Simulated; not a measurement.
# H6FeCu2, PBEsol: a self-consistent calculation at fixed positions

Program: an electronic-structure code (development build), plane waves with its own PAW datasets. The cell is a known structure type with other elements put in, at an estimated volume. It was generated, and needn't be a real material.

## Input

Lengths are in Å, energies in eV and positions fractional. Keys for the starting density, mixing and convergence are left out.

```yaml
crystal:
  lattice:
    - [0.0, 3.145189, 3.145189]
    - [3.145189, 0.0, 3.145189]
    - [3.145189, 3.145189, 0.0]
  atoms:
    - { symbol: H, position: [0.758, 0.242, 0.242] }
    - { symbol: H, position: [0.242, 0.758, 0.242] }
    - { symbol: H, position: [0.242, 0.758, 0.758] }
    - { symbol: H, position: [0.758, 0.242, 0.758] }
    - { symbol: H, position: [0.242, 0.242, 0.758] }
    - { symbol: H, position: [0.758, 0.758, 0.242] }
    - { symbol: Fe, position: [0.0, 0.0, 0.0] }
    - { symbol: Cu, position: [0.25, 0.25, 0.25] }
    - { symbol: Cu, position: [0.75, 0.75, 0.75] }
kpoints:
  mp_grid: { grid: [5, 5, 5], shift: [0.0, 0.0, 0.0] }
magnetization:
  spin_polarized: false
scf:
  occupations: { method: gaussian, width: 0.1196 }
  lower_state_search: "off"
hamiltonian:
  pseudopotentials: { kind: paw }
  xc: pbesol
basis:
  ecutwfc: 420
```

## Result

- Free energy: -17717.4167 eV per cell, -1968.6019 eV per atom (its zero depends on the PAW datasets)
- Energy extrapolated to zero smearing: -17717.3881 eV per cell
- Valence electrons: 60
- k-points at the start of the run: 10
- Spin: not polarised

Electrons near each atom are the smooth valence density's integral over a sphere (radii in Å: H 0.66, Fe 1.40, Cu 1.40). The spheres may overlap, only waves up to 11 Å⁻¹ are summed, and the values aren't ionic charges.

| Atom | Electrons |
|---|---|
| H 1 | 0.66 |
| H 2 | 0.66 |
| H 3 | 0.66 |
| H 4 | 0.66 |
| H 5 | 0.66 |
| H 6 | 0.66 |
| Fe 7 | 17.08 |
| Cu 8 | 18.39 |
| Cu 9 | 18.39 |

Long-wave Fourier components of the smooth valence density, as its integral over the cell times exp(-iG·r), in electrons:

| h k l | d, Å | Re | Im |
|---|---|---|---|
| 0 0 1 | 3.632 | 12.9 | 0.00 |
| 0 1 0 | 3.632 | 12.9 | 0.00 |
| 1 0 0 | 3.632 | 12.9 | 0.00 |
| 1 1 1 | 3.632 | 12.9 | 0.00 |
| 0 1 1 | 3.145 | -16.5 | 0.00 |
| 1 0 1 | 3.145 | -16.5 | 0.00 |
| 1 1 0 | 3.145 | -16.5 | 0.00 |
| 0 1 -1 | 2.224 | 32.8 | 0.00 |
| 1 0 -1 | 2.224 | 32.8 | 0.00 |
| 1 1 2 | 2.224 | 32.8 | 0.00 |
| 1 2 1 | 2.224 | 32.8 | 0.00 |
| 1 -1 0 | 2.224 | 32.8 | 0.00 |
| 2 1 1 | 2.224 | 32.8 | 0.00 |
| 0 1 2 | 1.897 | 7.81 | 0.00 |

This state isn't known to be the ground state.
